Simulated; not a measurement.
# Rb2OsBr6, PBE: a self-consistent calculation at fixed positions

Program: an electronic-structure code (development build), plane waves with its own PAW datasets. The cell is a known structure type with other elements put in, at an estimated volume. It was generated, and needn't be a real material.

## Input

Lengths are in Å, energies in eV and positions fractional. Keys for the starting density, mixing and convergence are left out.

```yaml
crystal:
  lattice:
    - [0.0, 5.250413, 5.250413]
    - [5.250413, 0.0, 5.250413]
    - [5.250413, 5.250413, 0.0]
  atoms:
    - { symbol: Rb, position: [0.25, 0.25, 0.25] }
    - { symbol: Rb, position: [0.75, 0.75, 0.75] }
    - { symbol: Os, position: [0.0, 0.0, 0.0] }
    - { symbol: Br, position: [0.756, 0.244, 0.244] }
    - { symbol: Br, position: [0.244, 0.756, 0.244] }
    - { symbol: Br, position: [0.244, 0.756, 0.756] }
    - { symbol: Br, position: [0.756, 0.244, 0.756] }
    - { symbol: Br, position: [0.244, 0.244, 0.756] }
    - { symbol: Br, position: [0.756, 0.756, 0.244] }
kpoints:
  mp_grid: { grid: [3, 3, 3], shift: [0.0, 0.0, 0.0] }
magnetization:
  spin_polarized: false
scf:
  occupations: { method: fermi_dirac }
  lower_state_search: "off"
hamiltonian:
  pseudopotentials: { kind: paw }
  xc: pbe
basis:
  ecutwfc: 420
```

## Result

- Free energy: -34626.3543 eV per cell, -3847.3727 eV per atom (its zero depends on the PAW datasets)
- Energy extrapolated to zero smearing: -34626.2145 eV per cell
- Valence electrons: 76
- k-points at the start of the run: 4
- Spin: not polarised

Electrons near each atom are the smooth valence density's integral over a sphere (radii in Å: Rb 1.40, Os 1.40, Br 1.40). The spheres may overlap, only waves up to 11 Å⁻¹ are summed, and the values aren't ionic charges.

| Atom | Electrons |
|---|---|
| Rb 1 | 7.44 |
| Rb 2 | 7.44 |
| Os 3 | 14.54 |
| Br 4 | 6.06 |
| Br 5 | 6.06 |
| Br 6 | 6.06 |
| Br 7 | 6.06 |
| Br 8 | 6.06 |
| Br 9 | 6.06 |

Long-wave Fourier components of the smooth valence density, as its integral over the cell times exp(-iG·r), in electrons:

| h k l | d, Å | Re | Im |
|---|---|---|---|
| 0 1 0 | 6.063 | 14.9 | 0.00 |
| 1 0 0 | 6.063 | 14.9 | 0.00 |
| 1 1 1 | 6.063 | 14.9 | 0.00 |
| 0 0 1 | 6.063 | 14.9 | 0.00 |
| 0 1 1 | 5.250 | 10.2 | 0.00 |
| 1 0 1 | 5.250 | 10.2 | 0.00 |
| 1 1 0 | 5.250 | 10.2 | 0.00 |
| 1 1 2 | 3.713 | 13.2 | 0.00 |
| 1 2 1 | 3.713 | 13.2 | 0.00 |
| 1 -1 0 | 3.713 | 13.2 | 0.00 |
| 2 1 1 | 3.713 | 13.2 | 0.00 |
| 0 1 -1 | 3.713 | 13.2 | 0.00 |
| 1 0 -1 | 3.713 | 13.2 | 0.00 |
| 0 2 1 | 3.166 | 9.23 | 0.00 |

This state isn't known to be the ground state.
